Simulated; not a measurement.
# Fe2P2O7, PBE +U: a self-consistent calculation at fixed positions

Program: an electronic-structure code (development build), plane waves with its own PAW datasets. The cell matches entry 2300034 of the Crystallography Open Database, at 0.993 times its volume per atom.

## Input

Lengths are in Å, energies in eV and positions fractional. Keys for the starting density, mixing and convergence are left out.

```yaml
crystal:
  lattice:
    - [3.13034363, 4.20920145, 0.0]
    - [3.49642707, -4.20920145, 0.0]
    - [1.06959052, 0.0801936, -4.35384721]
  atoms:
    - { symbol: Fe, position: [0.3197, 0.6995, 0.517], spin: 4.0 }
    - { symbol: Fe, position: [0.6803, 0.3005, 0.483], spin: -4.0 }
    - { symbol: P, position: [0.7878, 0.789, 0.9101], spin: 0.0 }
    - { symbol: P, position: [0.2122, 0.211, 0.0899], spin: 0.0 }
    - { symbol: O, position: [0.0, 0.0, 0.0], spin: 0.0 }
    - { symbol: O, position: [0.3795, 0.3701, 0.7852], spin: 0.0 }
    - { symbol: O, position: [0.6205, 0.6299, 0.2148], spin: 0.0 }
    - { symbol: O, position: [0.9379, 0.6405, 0.7259], spin: 0.0 }
    - { symbol: O, position: [0.0621, 0.3595, 0.2741], spin: 0.0 }
    - { symbol: O, position: [0.6272, 0.9218, 0.7218], spin: 0.0 }
    - { symbol: O, position: [0.3728, 0.0782, 0.2782], spin: 0.0 }
kpoints:
  mp_grid: { grid: [4, 4, 4], shift: [0.5, 0.5, 0.5] }
magnetization:
  spin_polarized: true
scf:
  occupations: { method: fermi_dirac }
hamiltonian:
  pseudopotentials: { kind: paw }
  xc: pbe
  hubbard:
    projectors: all-electron-ortho-atomic
    sites: [{ species: Fe, l: d, u_eff: 6.94 }]
basis:
  ecutwfc: 420
```

## Result

- Free energy: -14443.9434 eV per cell, -1313.0858 eV per atom (its zero depends on the PAW datasets)
- Energy extrapolated to zero smearing: -14443.9434 eV per cell
- Valence electrons: 84
- k-points at the start of the run: 32
- Spin: collinear
- Total spin moment of the cell: about 0.0 μB

Electrons near each atom are the smooth valence density's integral over a sphere (radii in Å: Fe 1.40, P 1.39, O 0.95). The spheres may overlap, only waves up to 11 Å⁻¹ are summed, and the values aren't ionic charges. The spin moments are the program's own, from other spheres that don't overlap.

| Atom | Electrons | Spin moment, μB |
|---|---|---|
| Fe 1 | 15.28 | 3.42 |
| Fe 2 | 15.28 | -3.42 |
| P 3 | 10.12 | 0.00 |
| P 4 | 10.12 | 0.00 |
| O 5 | 6.14 | 0.00 |
| O 6 | 5.97 | 0.00 |
| O 7 | 5.97 | 0.00 |
| O 8 | 5.97 | 0.01 |
| O 9 | 5.97 | -0.01 |
| O 10 | 5.95 | 0.00 |
| O 11 | 5.95 | 0.00 |

Long-wave Fourier components of the smooth valence density, as its integral over the cell times exp(-iG·r), in electrons:

| h k l | d, Å | Re | Im |
|---|---|---|---|
| 0 1 0 | 5.228 | -6.47 | 0.00 |
| 1 0 0 | 4.998 | -10.2 | 0.00 |
| 0 0 1 | 4.354 | -17.4 | 0.00 |
| 1 -1 0 | 4.208 | -4.01 | 0.00 |
| 0 1 1 | 3.695 | 1.40 | 0.00 |
| 1 0 1 | 3.659 | 10.4 | 0.00 |
| 1 1 0 | 3.214 | 7.39 | 0.00 |
| 0 1 -1 | 3.080 | 19.0 | 0.00 |
| 1 -1 1 | 3.054 | 25.2 | 0.00 |
| 1 0 -1 | 3.003 | 16.1 | 0.00 |
| 1 -1 -1 | 2.998 | 27.2 | 0.00 |
| 1 1 1 | 2.944 | -33.1 | 0.00 |
| 1 -2 0 | 2.616 | 14.8 | 0.00 |
| 0 2 0 | 2.614 | -12.2 | 0.00 |

This state isn't known to be the ground state.
